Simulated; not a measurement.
# SrCO3, PBE: a self-consistent calculation at fixed positions

Program: an electronic-structure code (development build), plane waves with its own PAW datasets. The cell is a known structure type with other elements put in, at an estimated volume. It was generated, and needn't be a real material.

## Input

Lengths are in Å, energies in eV and positions fractional. Keys for the starting density, mixing and convergence are left out.

```yaml
crystal:
  lattice:
    - [3.881039, 0.0, 0.0]
    - [0.0, 3.881039, 0.0]
    - [0.0, 0.0, 3.881039]
  atoms:
    - { symbol: Sr, position: [0.0, 0.0, 0.0] }
    - { symbol: C, position: [0.5, 0.5, 0.5] }
    - { symbol: O, position: [0.5, 0.5, 0.0] }
    - { symbol: O, position: [0.0, 0.5, 0.5] }
    - { symbol: O, position: [0.5, 0.0, 0.5] }
kpoints:
  mp_grid: { grid: [5, 5, 5], shift: [0.5, 0.5, 0.5] }
magnetization:
  spin_polarized: false
scf:
  occupations: { method: fermi_dirac, width: 0.0298 }
  lower_state_search: "off"
hamiltonian:
  pseudopotentials: { kind: paw }
  xc: pbe
basis:
  ecutwfc: 420
```

## Result

- Free energy: -5491.3609 eV per cell, -1098.2722 eV per atom (its zero depends on the PAW datasets)
- Energy extrapolated to zero smearing: -5491.3533 eV per cell
- Valence electrons: 32
- k-points at the start of the run: 10
- Spin: not polarised

Electrons near each atom are the smooth valence density's integral over a sphere (radii in Å: Sr 1.40, C 1.06, O 0.95). The spheres may overlap, only waves up to 11 Å⁻¹ are summed, and the values aren't ionic charges.

| Atom | Electrons |
|---|---|
| Sr 1 | 8.04 |
| C 2 | 3.04 |
| O 3 | 5.45 |
| O 4 | 5.45 |
| O 5 | 5.45 |

Long-wave Fourier components of the smooth valence density, as the integral over the cell of the density times exp(-iG·r), in electrons:

| h k l | d, Å | Re | Im |
|---|---|---|---|
| 0 0 1 | 3.881 | -1.53 | 0.00 |
| 0 1 0 | 3.881 | -1.53 | 0.00 |
| 1 0 0 | 3.881 | -1.53 | 0.00 |
| 0 1 1 | 2.744 | 1.71 | 0.00 |
| 0 1 -1 | 2.744 | 1.71 | 0.00 |
| 1 0 1 | 2.744 | 1.71 | 0.00 |
| 1 0 -1 | 2.744 | 1.71 | 0.00 |
| 1 1 0 | 2.744 | 1.71 | 0.00 |
| 1 -1 0 | 2.744 | 1.71 | 0.00 |
| 1 1 1 | 2.241 | 11.9 | 0.00 |
| 1 1 -1 | 2.241 | 11.9 | 0.00 |
| 1 -1 1 | 2.241 | 11.9 | 0.00 |
| 1 -1 -1 | 2.241 | 11.9 | 0.00 |
| 0 0 2 | 1.940 | 11.5 | 0.00 |

This state isn't known to be the ground state.
